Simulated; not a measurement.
# Rh2Tl2, LC-ωPBE: a self-consistent calculation at fixed positions

Program: an electronic-structure code (development build), plane waves with its own PAW datasets. The system is an isolated atom, molecule or cluster in a periodic box.

## Input

Lengths are in Å, energies in eV and positions fractional. Keys for the starting density, mixing and convergence are left out.

```yaml
crystal:
  lattice:
    - [10.831529, 0.0, 0.0]
    - [0.0, 12.145224, 0.0]
    - [0.0, 0.0, 11.372297]
  atoms:
    - { symbol: Rh, position: [0.454450983, 0.411699947, 0.587991336], spin: 1 }
    - { symbol: Tl, position: [0.593245536, 0.362757636, 0.387412748] }
    - { symbol: Rh, position: [0.559806198, 0.586889497, 0.41203716], spin: 1 }
    - { symbol: Tl, position: [0.406754464, 0.637242364, 0.612587252] }
kpoints:
  mp_grid: { grid: [1, 1, 1], shift: [0, 0, 0] }
magnetization:
  spin_polarized: true
scf:
  occupations: { method: fermi_dirac }
hamiltonian:
  pseudopotentials: { kind: paw }
  xc: lc_wpbe
basis:
  ecutwfc: 420
```

## Result

- Free energy: -35659.0603 eV per cell, -8914.7651 eV per atom (its zero depends on the PAW datasets)
- Energy extrapolated to zero smearing: -35659.0603 eV per cell
- Valence electrons: 60
- k-points at the start of the run: 1
- Spin: collinear
- Total spin moment of the cell: about 2.0 μB

Electrons near each atom are the smooth valence density's integral over a sphere (radii in Å: Rh 1.40, Tl 1.40). The spheres may overlap, only waves up to 11 Å⁻¹ are summed, and the values aren't ionic charges. The spin moments are the program's own, from other spheres that don't overlap.

| Atom | Electrons | Spin moment, μB |
|---|---|---|
| Rh 1 | 15.96 | 0.91 |
| Tl 2 | 11.23 | -0.01 |
| Rh 3 | 15.95 | 0.90 |
| Tl 4 | 11.20 | -0.01 |

Long-wave Fourier components of the smooth valence density, as its integral over the cell times exp(-iG·r), in electrons:

| h k l | d, Å | Re | Im |
|---|---|---|---|
| 0 1 0 | 12.145 | -44.3 | -0.13 |
| 0 0 1 | 11.372 | -46.7 | 0.00 |
| 1 0 0 | 10.832 | -51.4 | 1.40 |
| 0 1 1 | 8.301 | 31.8 | 0.14 |
| 0 1 -1 | 8.301 | 38.0 | 0.06 |
| 1 1 0 | 8.084 | 43.0 | -0.82 |
| 1 -1 0 | 8.084 | 33.7 | -1.54 |
| 1 0 1 | 7.843 | 54.2 | -1.38 |
| 1 0 -1 | 7.843 | 26.5 | -0.92 |
| 1 1 1 | 6.589 | -41.4 | 1.18 |
| 1 1 -1 | 6.589 | -24.8 | 0.18 |
| 1 -1 1 | 6.589 | -38.6 | 1.09 |
| 1 -1 -1 | 6.589 | -16.7 | 1.43 |
| 0 2 0 | 6.073 | 10.5 | 0.12 |

This state isn't known to be the ground state.
